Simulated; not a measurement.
# Ge2Zr2S2, PBE: a self-consistent calculation at fixed positions

Program: an electronic-structure code (development build), plane waves with its own PAW datasets. The cell is strained, with displaced atoms. It was generated, and needn't be a real material.

## Input

Lengths are in Å, energies in eV and positions fractional. Keys for the starting density, mixing and convergence are left out.

```yaml
crystal:
  lattice:
    - [3.539888, 0.02496, 0.039771]
    - [0.02496, 3.658323, -0.072216]
    - [0.088136, -0.160035, 8.249687]
  atoms:
    - { symbol: Ge, position: [0.021838, 0.048839, 0.016356] }
    - { symbol: Ge, position: [0.558799, 0.465104, 0.02014] }
    - { symbol: Zr, position: [0.070954, 0.481957, 0.263921] }
    - { symbol: Zr, position: [0.627258, 0.00302, 0.72173] }
    - { symbol: S, position: [0.040607, 0.508253, 0.619281] }
    - { symbol: S, position: [0.517261, 0.970004, 0.373086] }
kpoints:
  mp_grid: { grid: [5, 5, 3], shift: [0.0, 0.5, 0.5] }
magnetization:
  spin_polarized: false
scf:
  occupations: { method: fermi_dirac }
  lower_state_search: "off"
hamiltonian:
  pseudopotentials: { kind: paw }
  xc: pbe
basis:
  ecutwfc: 420
```

## Result

- Free energy: -18767.1376 eV per cell, -3127.8563 eV per atom (its zero depends on the PAW datasets)
- Energy extrapolated to zero smearing: -18767.1236 eV per cell
- Valence electrons: 64
- k-points at the start of the run: 38
- Spin: not polarised

Electrons near each atom are the smooth valence density's integral over a sphere (radii in Å: Ge 1.40, Zr 1.40, S 1.32). The spheres may overlap, only waves up to 11 Å⁻¹ are summed, and the values aren't ionic charges.

| Atom | Electrons |
|---|---|
| Ge 1 | 13.43 |
| Ge 2 | 13.44 |
| Zr 3 | 10.20 |
| Zr 4 | 10.01 |
| S 5 | 5.49 |
| S 6 | 5.45 |

Long-wave Fourier components of the smooth valence density, as its integral over the cell times exp(-iG·r), in electrons:

| h k l | d, Å | Re | Im |
|---|---|---|---|
| 0 0 1 | 8.243 | 15.7 | -3.35 |
| 0 0 2 | 4.122 | 6.82 | -6.49 |
| 0 1 0 | 3.656 | -0.32 | -5.70 |
| 1 0 0 | 3.539 | 2.02 | 3.88 |
| 0 1 -1 | 3.392 | 0.24 | -15.0 |
| 0 1 1 | 3.294 | -1.60 | 3.18 |
| 1 0 1 | 3.279 | -5.48 | -3.92 |
| 1 0 -1 | 3.226 | 7.12 | 7.84 |
| 0 1 -2 | 2.790 | 1.28 | -6.35 |
| 0 0 3 | 2.748 | 24.1 | -5.41 |
| 1 0 2 | 2.715 | 1.03 | -1.37 |
| 0 1 2 | 2.683 | -1.39 | -1.84 |
| 1 0 -2 | 2.656 | -1.91 | 2.53 |
| 1 1 0 | 2.561 | 5.12 | 0.40 |

This state isn't known to be the ground state.
